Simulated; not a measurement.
# HfO2, r2SCAN: a self-consistent calculation at fixed positions

Program: an electronic-structure code (development build), plane waves with its own PAW datasets. The cell matches entry 9009016 of the Crystallography Open Database, at 0.998 times its volume per atom.

## Input

Lengths are in Å, energies in eV and positions fractional. Keys for the starting density, mixing and convergence are left out.

```yaml
crystal:
  lattice:
    - [0.0, 2.555779, 2.555779]
    - [2.555779, 0.0, 2.555779]
    - [2.555779, 2.555779, 0.0]
  atoms:
    - { symbol: Hf, position: [0.0, 0.0, 0.0] }
    - { symbol: O, position: [0.25, 0.25, 0.25] }
    - { symbol: O, position: [0.75, 0.75, 0.75] }
kpoints:
  mp_grid: { grid: [6, 6, 6], shift: [0.0, 0.0, 0.0] }
magnetization:
  spin_polarized: false
scf:
  occupations: { method: fermi_dirac }
  lower_state_search: "off"
hamiltonian:
  pseudopotentials: { kind: paw }
  xc: r2scan
basis:
  ecutwfc: 500
```

## Result

- Free energy: -16876.1643 eV per cell, -5625.3881 eV per atom (its zero depends on the PAW datasets)
- Energy extrapolated to zero smearing: -16876.1643 eV per cell
- Valence electrons: 38
- k-points at the start of the run: 16
- Spin: not polarised

Electrons near each atom are the smooth valence density's integral over a sphere (radii in Å: Hf 1.40, O 0.95). The spheres may overlap, only waves up to 11 Å⁻¹ are summed, and the values aren't ionic charges.

| Atom | Electrons |
|---|---|
| Hf 1 | 24.01 |
| O 2 | 5.84 |
| O 3 | 5.84 |

Long-wave Fourier components of the smooth valence density, as its integral over the cell times exp(-iG·r), in electrons:

| h k l | d, Å | Re | Im |
|---|---|---|---|
| 0 0 1 | 2.951 | 17.2 | 0.00 |
| 0 1 0 | 2.951 | 17.2 | 0.00 |
| 1 0 0 | 2.951 | 17.2 | 0.00 |
| 1 1 1 | 2.951 | 17.2 | 0.00 |
| 0 1 1 | 2.556 | 7.29 | 0.00 |
| 1 0 1 | 2.556 | 7.29 | 0.00 |
| 1 1 0 | 2.556 | 7.29 | 0.00 |
| 0 1 -1 | 1.807 | 16.0 | 0.00 |
| 1 0 -1 | 1.807 | 16.0 | 0.00 |
| 1 1 2 | 1.807 | 16.0 | 0.00 |
| 1 2 1 | 1.807 | 16.0 | 0.00 |
| 1 -1 0 | 1.807 | 16.0 | 0.00 |
| 2 1 1 | 1.807 | 16.0 | 0.00 |
| 0 1 2 | 1.541 | 8.25 | 0.00 |

This state isn't known to be the ground state.
